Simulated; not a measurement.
# Hf2Si2Se2, PBE: a self-consistent calculation at fixed positions

Program: an electronic-structure code (development build), plane waves with its own PAW datasets. The cell matches entry 1538433 of the Crystallography Open Database, at 0.971 times its volume per atom.

## Input

Lengths are in Å, energies in eV and positions fractional. Keys for the starting density, mixing and convergence are left out.

```yaml
crystal:
  lattice:
    - [3.594333, 0.0, 0.0]
    - [0.0, 3.594333, 0.0]
    - [0.0, 0.0, 8.238251]
  atoms:
    - { symbol: Hf, position: [0.0, 0.5, 0.259] }
    - { symbol: Hf, position: [0.5, 0.0, 0.741] }
    - { symbol: Si, position: [0.0, 0.0, 0.0] }
    - { symbol: Si, position: [0.5, 0.5, 0.0] }
    - { symbol: Se, position: [0.0, 0.5, 0.615] }
    - { symbol: Se, position: [0.5, 0.0, 0.385] }
kpoints:
  mp_grid: { grid: [5, 5, 3], shift: [0.0, 0.0, 0.0] }
magnetization:
  spin_polarized: false
scf:
  occupations: { method: fermi_dirac, width: 0.0921 }
  lower_state_search: "off"
hamiltonian:
  pseudopotentials: { kind: paw }
  xc: pbe
basis:
  ecutwfc: 420
```

## Result

- Free energy: -43658.3367 eV per cell, -7276.3894 eV per atom (its zero depends on the PAW datasets)
- Energy extrapolated to zero smearing: -43658.3076 eV per cell
- Valence electrons: 92
- k-points at the start of the run: 12
- Spin: not polarised

Electrons near each atom are the smooth valence density's integral over a sphere (radii in Å: Hf 1.40, Si 1.40, Se 1.40). The spheres may overlap, only waves up to 11 Å⁻¹ are summed, and the values aren't ionic charges.

| Atom | Electrons |
|---|---|
| Hf 1 | 24.03 |
| Hf 2 | 24.03 |
| Si 3 | 3.60 |
| Si 4 | 3.60 |
| Se 5 | 15.26 |
| Se 6 | 15.26 |

Long-wave Fourier components of the smooth valence density, as its integral over the cell times exp(-iG·r), in electrons:

| h k l | d, Å | Re | Im |
|---|---|---|---|
| 0 0 1 | 8.238 | -18.5 | 0.00 |
| 0 0 2 | 4.119 | -33.5 | 0.00 |
| 0 1 1 | 3.294 | 0.00 | 21.5 |
| 0 1 -1 | 3.294 | 0.00 | -21.5 |
| 1 0 1 | 3.294 | 0.00 | -21.5 |
| 1 0 -1 | 3.294 | 0.00 | 21.5 |
| 0 0 3 | 2.746 | 18.4 | 0.00 |
| 0 1 2 | 2.708 | 0.00 | 16.6 |
| 0 1 -2 | 2.708 | 0.00 | -16.6 |
| 1 0 2 | 2.708 | 0.00 | -16.6 |
| 1 0 -2 | 2.708 | 0.00 | 16.6 |
| 1 1 0 | 2.542 | -48.9 | 0.00 |
| 1 -1 0 | 2.542 | -48.9 | 0.00 |
| 1 1 1 | 2.429 | 16.6 | 0.00 |

This state isn't known to be the ground state.
